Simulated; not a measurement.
# Sr2Ga2H2Si2, PBE: a self-consistent calculation at fixed positions

Program: an electronic-structure code (development build), plane waves with its own PAW datasets. The cell is strained, with displaced atoms. It was generated, and needn't be a real material.

## Input

Lengths are in Å, energies in eV and positions fractional. Keys for the starting density, mixing and convergence are left out.

```yaml
crystal:
  lattice:
    - [6.224494, 3.635634, 0.009258]
    - [-2.057139, 3.604991, 0.033306]
    - [-0.014362, 0.037645, 4.96394]
  atoms:
    - { symbol: Sr, position: [0.993708, 0.98772, 0.008382] }
    - { symbol: Sr, position: [0.498845, 0.511593, 0.029475] }
    - { symbol: Ga, position: [0.338128, 0.004115, 0.559576] }
    - { symbol: Ga, position: [0.828879, 0.467487, 0.580154] }
    - { symbol: H, position: [0.326503, 0.012602, 0.894283] }
    - { symbol: H, position: [0.844009, 0.4986, 0.945472] }
    - { symbol: Si, position: [0.131775, 0.522063, 0.461882] }
    - { symbol: Si, position: [0.659809, 0.985452, 0.429432] }
kpoints:
  mp_grid: { grid: [3, 4, 4], shift: [0.0, 0.5, 0.0] }
magnetization:
  spin_polarized: false
scf:
  occupations: { method: fermi_dirac }
  lower_state_search: "off"
hamiltonian:
  pseudopotentials: { kind: paw }
  xc: pbe
basis:
  ecutwfc: 420
```

## Result

- Free energy: -15960.6792 eV per cell, -1995.0849 eV per atom (its zero depends on the PAW datasets)
- Energy extrapolated to zero smearing: -15960.6775 eV per cell
- Valence electrons: 56
- k-points at the start of the run: 24
- Spin: not polarised

Electrons near each atom are the smooth valence density's integral over a sphere (radii in Å: Sr 1.40, Ga 1.40, H 0.66, Si 1.40). The spheres may overlap, only waves up to 11 Å⁻¹ are summed, and the values aren't ionic charges.

| Atom | Electrons |
|---|---|
| Sr 1 | 8.11 |
| Sr 2 | 8.05 |
| Ga 3 | 12.25 |
| Ga 4 | 12.32 |
| H 5 | 0.69 |
| H 6 | 0.68 |
| Si 7 | 3.37 |
| Si 8 | 3.38 |

Long-wave Fourier components of the smooth valence density, as its integral over the cell times exp(-iG·r), in electrons:

| h k l | d, Å | Re | Im |
|---|---|---|---|
| 1 0 0 | 7.208 | -0.02 | 0.91 |
| 0 0 1 | 4.963 | -9.29 | 6.83 |
| 0 1 0 | 4.150 | 0.21 | -1.04 |
| 1 0 1 | 4.093 | 0.11 | 1.70 |
| 1 0 -1 | 4.083 | 1.23 | -0.84 |
| 1 1 0 | 3.612 | -0.12 | -16.1 |
| 2 0 0 | 3.604 | -0.41 | 15.8 |
| 1 -1 0 | 3.581 | -3.18 | -14.7 |
| 0 1 1 | 3.209 | 0.60 | 1.92 |
| 0 1 -1 | 3.159 | -1.85 | 2.68 |
| 1 1 1 | 2.942 | 24.2 | 8.17 |
| 1 -1 -1 | 2.922 | 11.3 | 16.3 |
| 2 0 1 | 2.920 | 8.96 | -15.7 |
| 2 0 -1 | 2.913 | 24.5 | -5.74 |

This state isn't known to be the ground state.
